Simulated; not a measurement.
# Cr4F24Mg4, a composed functional: a self-consistent calculation at fixed positions

Program: an electronic-structure code (development build), plane waves with its own PAW datasets. The cell is a slab in vacuum. It was generated, and needn't be a real material.

## Input

Lengths are in Å, energies in eV and positions fractional. Keys for the starting density, mixing and convergence are left out.

```yaml
crystal:
  lattice:
    - [5.233829, 0.0, 0.0]
    - [0.31672, 5.14996, 0.0]
    - [0.0, 0.0, 29.5078509]
  atoms:
    - { symbol: Cr, position: [0.699078, 0.640612, 0.34502346], spin: 3.0 }
    - { symbol: Cr, position: [0.28026, 0.122536, 0.46730986], spin: 3.0 }
    - { symbol: Cr, position: [0.830339, 0.607536, 0.58201615], spin: 3.0 }
    - { symbol: Cr, position: [0.418079, 0.10663, 0.70122284], spin: 3.0 }
    - { symbol: F, position: [0.500233, 0.945761, 0.33666152], spin: 0.0 }
    - { symbol: F, position: [0.071056, 0.418701, 0.45499873], spin: 0.0 }
    - { symbol: F, position: [0.639519, 0.933556, 0.57446449], spin: 0.0 }
    - { symbol: F, position: [0.188805, 0.391668, 0.69047924], spin: 0.0 }
    - { symbol: F, position: [0.409681, 0.465944, 0.35796345], spin: 0.0 }
    - { symbol: F, position: [0.005099, 0.919701, 0.4790667], spin: 0.0 }
    - { symbol: F, position: [0.550003, 0.422872, 0.5969019], spin: 0.0 }
    - { symbol: F, position: [0.121354, 0.891741, 0.71194107], spin: 0.0 }
    - { symbol: F, position: [0.673914, 0.536466, 0.28830263], spin: 0.0 }
    - { symbol: F, position: [0.246602, 0.014558, 0.41069127], spin: 0.0 }
    - { symbol: F, position: [0.790492, 0.496151, 0.52625705], spin: 0.0 }
    - { symbol: F, position: [0.372242, 0.019551, 0.64259007], spin: 0.0 }
    - { symbol: F, position: [0.89031, 0.34545, 0.35953328], spin: 0.0 }
    - { symbol: F, position: [0.456312, 0.840557, 0.47858775], spin: 0.0 }
    - { symbol: F, position: [0.025297, 0.323429, 0.59791437], spin: 0.0 }
    - { symbol: F, position: [0.58537, 0.802697, 0.71065876], spin: 0.0 }
    - { symbol: F, position: [0.990622, 0.825918, 0.33703591], spin: 0.0 }
    - { symbol: F, position: [0.547947, 0.327076, 0.45555224], spin: 0.0 }
    - { symbol: F, position: [0.140463, 0.809962, 0.56994334], spin: 0.0 }
    - { symbol: F, position: [0.683407, 0.312079, 0.69090514], spin: 0.0 }
    - { symbol: F, position: [0.137632, 0.231406, 0.28805893], spin: 0.0 }
    - { symbol: F, position: [0.722339, 0.723404, 0.40143064], spin: 0.0 }
    - { symbol: F, position: [0.291709, 0.225841, 0.52441661], spin: 0.0 }
    - { symbol: F, position: [0.873208, 0.688952, 0.63574107], spin: 0.0 }
    - { symbol: Mg, position: [0.192482, 0.17662, 0.34885964], spin: 0.0 }
    - { symbol: Mg, position: [0.764432, 0.654212, 0.46438468], spin: 0.0 }
    - { symbol: Mg, position: [0.331627, 0.122234, 0.58435245], spin: 0.0 }
    - { symbol: Mg, position: [0.895239, 0.613485, 0.70167103], spin: 0.0 }
kpoints:
  mp_grid: { grid: [4, 4, 1], shift: [0.0, 0.5, 0.0] }
magnetization:
  spin_polarized: true
scf:
  occupations: { method: fermi_dirac }
hamiltonian:
  pseudopotentials: { kind: paw }
  xc: { exchange: { rpw86: 0.86, slater: 0.14 }, correlation: pbe }
efield:
  axis: 3
  dipole_correction: true
  amplitude: 0.26
basis:
  ecutwfc: 420
```

## Result

- Free energy: -40737.8414 eV per cell, -1273.0575 eV per atom (its zero depends on the PAW datasets)
- Energy extrapolated to zero smearing: -40737.5909 eV per cell
- Valence electrons: 264
- k-points at the start of the run: 8
- Spin: collinear

Electrons near each atom are the smooth valence density's integral over a sphere (radii in Å: Cr 1.40, F 0.96, Mg 1.40). The spheres may overlap, only waves up to 11 Å⁻¹ are summed, and the values aren't ionic charges. The spin moments are the program's own, from other spheres that don't overlap.

| Atom | Electrons | Spin moment, μB |
|---|---|---|
| Cr 1 | 15.46 | 1.16 |
| Cr 2 | 15.70 | 1.46 |
| Cr 3 | 15.52 | 1.46 |
| Cr 4 | 14.64 | 2.14 |
| F 5 | 6.71 | 0.01 |
| F 6 | 6.73 | 0.01 |
| F 7 | 6.74 | 0.01 |
| F 8 | 6.76 | 0.04 |
| F 9 | 6.72 | 0.01 |
| F 10 | 6.74 | 0.01 |
| F 11 | 6.73 | 0.02 |
| F 12 | 6.73 | 0.01 |
| F 13 | 6.60 | -0.06 |
| F 14 | 6.75 | 0.01 |
| F 15 | 6.75 | 0.01 |
| F 16 | 6.77 | 0.02 |
| F 17 | 6.77 | 0.00 |
| F 18 | 6.81 | 0.03 |
| F 19 | 6.77 | 0.02 |
| F 20 | 6.80 | 0.04 |
| F 21 | 6.67 | 0.00 |
| F 22 | 6.72 | 0.02 |
| F 23 | 6.69 | 0.00 |
| F 24 | 6.75 | 0.04 |
| F 25 | 6.57 | -0.31 |
| F 26 | 6.80 | 0.01 |
| F 27 | 6.78 | 0.01 |
| F 28 | 6.83 | 0.02 |
| Mg 29 | 10.40 | 0.00 |
| Mg 30 | 10.04 | 0.00 |
| Mg 31 | 10.70 | 0.00 |
| Mg 32 | 10.02 | 0.00 |

Long-wave Fourier components of the smooth valence density, as its integral over the cell times exp(-iG·r), in electrons:

| h k l | d, Å | Re | Im |
|---|---|---|---|
| 0 0 1 | 29.508 | -178 | 13.7 |
| 0 0 2 | 14.754 | 16.1 | -4.03 |
| 0 0 3 | 9.836 | 59.5 | -12.3 |
| 0 0 4 | 7.377 | -16.6 | 4.43 |
| 0 0 5 | 5.902 | -37.3 | 19.1 |
| 1 0 0 | 5.224 | -5.18 | 0.59 |
| 0 1 0 | 5.150 | -2.81 | 0.21 |
| 1 0 1 | 5.144 | 5.69 | -2.18 |
| 1 0 -1 | 5.144 | -1.15 | 3.94 |
| 0 1 1 | 5.073 | 0.07 | 8.53 |
| 0 1 -1 | 5.073 | 2.70 | -8.24 |
| 1 0 2 | 4.924 | 2.97 | -5.49 |
| 1 0 -2 | 4.924 | 2.55 | -4.08 |
| 0 0 6 | 4.918 | 20.2 | -13.8 |

This state isn't known to be the ground state.
